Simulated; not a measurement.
# V2Cl2O2, r2SCAN0: a self-consistent calculation at fixed positions

Program: an electronic-structure code (development build), plane waves with its own PAW datasets. The cell matches entry 2106692 of the Crystallography Open Database, at 0.994 times its volume per atom.

## Input

Lengths are in Å, energies in eV and positions fractional. Keys for the starting density, mixing and convergence are left out.

```yaml
crystal:
  lattice:
    - [3.772568, 0.0, 0.0]
    - [0.0, 3.293512, 0.0]
    - [0.0, 0.0, 7.894448]
  atoms:
    - { symbol: V, position: [0.0, 0.5, 0.1148], spin: 2.0 }
    - { symbol: V, position: [0.5, 0.0, 0.8852], spin: 2.0 }
    - { symbol: Cl, position: [0.0, 0.0, 0.3279] }
    - { symbol: Cl, position: [0.5, 0.5, 0.6721] }
    - { symbol: O, position: [0.0, 0.0, 0.9542] }
    - { symbol: O, position: [0.5, 0.5, 0.0458] }
kpoints:
  mp_grid: { grid: [5, 6, 3], shift: [0, 0, 0] }
magnetization:
  spin_polarized: true
scf:
  occupations: { method: fermi_dirac }
hamiltonian:
  pseudopotentials: { kind: paw }
  xc: r2scan0
basis:
  ecutwfc: 500
```

## Result

- Free energy: -9143.1852 eV per cell, -1523.8642 eV per atom (its zero depends on the PAW datasets)
- Energy extrapolated to zero smearing: -9143.1852 eV per cell
- Valence electrons: 52
- k-points at the start of the run: 24
- Spin: collinear
- Total spin moment of the cell: about 4.0 μB

Electrons near each atom are the smooth valence density's integral over a sphere (radii in Å: V 1.40, Cl 1.28, O 0.95). The spheres may overlap, only waves up to 11 Å⁻¹ are summed, and the values aren't ionic charges. The spin moments are the program's own, from other spheres that don't overlap.

| Atom | Electrons | Spin moment, μB |
|---|---|---|
| V 1 | 12.53 | 1.55 |
| V 2 | 12.53 | 1.55 |
| Cl 3 | 6.32 | 0.01 |
| Cl 4 | 6.32 | 0.01 |
| O 5 | 5.86 | 0.02 |
| O 6 | 5.86 | 0.02 |

Long-wave Fourier components of the smooth valence density, as its integral over the cell times exp(-iG·r), in electrons:

| h k l | d, Å | Re | Im |
|---|---|---|---|
| 0 0 1 | 7.894 | 23.0 | 0.00 |
| 0 0 2 | 3.947 | 5.83 | 0.00 |
| 1 0 1 | 3.404 | 0.00 | -16.2 |
| 1 0 -1 | 3.404 | 0.00 | 16.2 |
| 0 1 1 | 3.040 | 0.00 | 7.04 |
| 0 1 -1 | 3.040 | 0.00 | -7.04 |
| 1 0 2 | 2.727 | 0.00 | -5.72 |
| 1 0 -2 | 2.727 | 0.00 | 5.72 |
| 0 0 3 | 2.631 | 2.67 | 0.00 |
| 0 1 2 | 2.529 | 0.00 | 22.9 |
| 0 1 -2 | 2.529 | 0.00 | -22.9 |
| 1 1 0 | 2.481 | -1.27 | 0.00 |
| 1 -1 0 | 2.481 | -1.27 | 0.00 |
| 1 1 1 | 2.367 | -5.08 | 0.00 |

This state isn't known to be the ground state. A hybrid can settle in a wrong state on a partly filled d or f shell, so these values are doubtful.
